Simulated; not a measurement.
# WBr6K2, PBE: a self-consistent calculation at fixed positions

Program: an electronic-structure code (development build), plane waves with its own PAW datasets. The cell is a known structure type with other elements put in, then strained and with its atoms displaced. It was generated, and needn't be a real material.

## Input

Lengths are in Å, energies in eV and positions fractional. Keys for the starting density, mixing and convergence are left out.

```yaml
crystal:
  lattice:
    - [0.087887, 5.221185, 5.254157]
    - [5.193101, 0.005343, 5.336701]
    - [5.197184, 5.307813, 0.001259]
  atoms:
    - { symbol: W, position: [0.998915, 0.004927, 0.997145] }
    - { symbol: Br, position: [0.757685, 0.25206, 0.235956] }
    - { symbol: Br, position: [0.234056, 0.762858, 0.225243] }
    - { symbol: Br, position: [0.231212, 0.765183, 0.769529] }
    - { symbol: Br, position: [0.764772, 0.245023, 0.76229] }
    - { symbol: Br, position: [0.22075, 0.246557, 0.776874] }
    - { symbol: Br, position: [0.758046, 0.768782, 0.236135] }
    - { symbol: K, position: [0.252111, 0.257228, 0.248866] }
    - { symbol: K, position: [0.751893, 0.737321, 0.754245] }
kpoints:
  mp_grid: { grid: [3, 3, 3], shift: [0.5, 0.5, 0.5] }
magnetization:
  spin_polarized: false
scf:
  occupations: { method: fermi_dirac }
  lower_state_search: "off"
hamiltonian:
  pseudopotentials: { kind: paw }
  xc: pbe
basis:
  ecutwfc: 420
```

## Result

- Free energy: -30168.3214 eV per cell, -3352.0357 eV per atom (its zero depends on the PAW datasets)
- Energy extrapolated to zero smearing: -30168.1823 eV per cell
- Valence electrons: 74
- k-points at the start of the run: 14
- Spin: not polarised

Electrons near each atom are the smooth valence density's integral over a sphere (radii in Å: W 1.40, Br 1.40, K 1.40). The spheres may overlap, only waves up to 11 Å⁻¹ are summed, and the values aren't ionic charges.

| Atom | Electrons |
|---|---|
| W 1 | 12.52 |
| Br 2 | 6.15 |
| Br 3 | 6.18 |
| Br 4 | 6.19 |
| Br 5 | 6.16 |
| Br 6 | 6.17 |
| Br 7 | 6.14 |
| K 8 | 7.78 |
| K 9 | 7.78 |

Long-wave Fourier components of the smooth valence density, as its integral over the cell times exp(-iG·r), in electrons:

| h k l | d, Å | Re | Im |
|---|---|---|---|
| 1 1 1 | 6.082 | 15.5 | -0.09 |
| 0 0 1 | 6.078 | 15.8 | 0.14 |
| 0 1 0 | 6.071 | 12.6 | -0.47 |
| 1 0 0 | 5.946 | 14.8 | 0.25 |
| 1 1 0 | 5.294 | 7.66 | -0.95 |
| 1 0 1 | 5.261 | 7.70 | 0.61 |
| 0 1 1 | 5.150 | 7.40 | -0.28 |
| 0 1 -1 | 3.761 | 13.0 | 0.16 |
| 1 2 1 | 3.722 | 12.7 | 1.04 |
| 1 1 2 | 3.713 | 13.1 | -0.58 |
| 2 1 1 | 3.703 | 13.1 | -0.73 |
| 1 0 -1 | 3.662 | 13.1 | -1.62 |
| 1 -1 0 | 3.648 | 12.7 | -0.05 |
| 1 2 0 | 3.205 | 7.59 | -0.36 |

This state isn't known to be the ground state.
